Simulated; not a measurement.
# Cr2O8V2, PBE +U: a self-consistent calculation at fixed positions

Program: an electronic-structure code (development build), plane waves with its own PAW datasets. The cell matches entry 1537316 of the Crystallography Open Database, at 1.028 times its volume per atom.

## Input

Lengths are in Å, energies in eV and positions fractional. Keys for the starting density, mixing and convergence are left out.

```yaml
crystal:
  lattice:
    - [2.80932877, 4.1413381, 0.0]
    - [2.80932877, -4.1413381, 0.0]
    - [0.0, 0.0, -6.03137861]
  atoms:
    - { symbol: Cr, position: [0.0, 0.0, 0.0], spin: 3.0 }
    - { symbol: Cr, position: [0.0, 0.0, 0.5], spin: -3.0 }
    - { symbol: O, position: [0.241, 0.759, 0.974], spin: 0.0 }
    - { symbol: O, position: [0.759, 0.241, 0.474], spin: 0.0 }
    - { symbol: O, position: [0.759, 0.241, 0.026], spin: 0.0 }
    - { symbol: O, position: [0.241, 0.759, 0.526], spin: 0.0 }
    - { symbol: O, position: [0.726, 0.776, 0.75], spin: 0.0 }
    - { symbol: O, position: [0.274, 0.224, 0.25], spin: 0.0 }
    - { symbol: O, position: [0.776, 0.726, 0.25], spin: 0.0 }
    - { symbol: O, position: [0.224, 0.274, 0.75], spin: 0.0 }
    - { symbol: V, position: [0.355, 0.645, 0.75], spin: 2.0 }
    - { symbol: V, position: [0.645, 0.355, 0.25], spin: -2.0 }
kpoints:
  mp_grid: { grid: [4, 4, 3], shift: [0.5, 0.5, 0.5] }
magnetization:
  spin_polarized: true
scf:
  occupations: { method: cold, width: 0.1201 }
hamiltonian:
  pseudopotentials: { kind: paw }
  xc: pbe
  hubbard:
    projectors: atomic
    sites:
      - { species: Cr, l: d, u: 7.7, j: 0.42 }
      - { species: V, l: d, u: 1.94, j: 0.41 }
basis:
  ecutwfc: 420
```

## Result

- Free energy: -17112.1881 eV per cell, -1426.0157 eV per atom (its zero depends on the PAW datasets)
- Energy extrapolated to zero smearing: -17112.1881 eV per cell
- Valence electrons: 102
- k-points at the start of the run: 16
- Spin: collinear
- Total spin moment of the cell: about 0.0 μB

Electrons near each atom are the smooth valence density's integral over a sphere (radii in Å: Cr 1.40, O 0.95, V 1.40). The spheres may overlap, only waves up to 11 Å⁻¹ are summed, and the values aren't ionic charges. The spin moments are the program's own, from other spheres that don't overlap.

| Atom | Electrons | Spin moment, μB |
|---|---|---|
| Cr 1 | 13.55 | 2.58 |
| Cr 2 | 13.55 | -2.58 |
| O 3 | 5.76 | -0.05 |
| O 4 | 5.76 | 0.05 |
| O 5 | 5.76 | -0.05 |
| O 6 | 5.76 | 0.05 |
| O 7 | 5.77 | 0.00 |
| O 8 | 5.77 | 0.00 |
| O 9 | 5.77 | 0.00 |
| O 10 | 5.77 | 0.00 |
| V 11 | 15.18 | 0.00 |
| V 12 | 15.18 | 0.00 |

Long-wave Fourier components of the smooth valence density, as its integral over the cell times exp(-iG·r), in electrons:

| h k l | d, Å | Re | Im |
|---|---|---|---|
| 0 1 0 | 4.650 | 11.4 | 0.00 |
| 1 0 0 | 4.650 | 11.4 | 0.00 |
| 1 -1 0 | 4.141 | 15.7 | 0.00 |
| 0 1 1 | 3.683 | -17.8 | 0.00 |
| 0 1 -1 | 3.683 | 17.8 | 0.00 |
| 1 0 1 | 3.683 | 17.8 | 0.00 |
| 1 0 -1 | 3.683 | -17.8 | 0.00 |
| 1 -1 1 | 3.414 | -22.7 | 0.00 |
| 1 -1 -1 | 3.414 | 22.7 | 0.00 |
| 0 0 2 | 3.016 | 0.90 | 0.00 |
| 1 1 0 | 2.809 | 33.1 | 0.00 |
| 0 1 2 | 2.530 | 26.0 | 0.00 |
| 0 1 -2 | 2.530 | 26.0 | 0.00 |
| 1 0 2 | 2.530 | 26.0 | 0.00 |

This state isn't known to be the ground state.
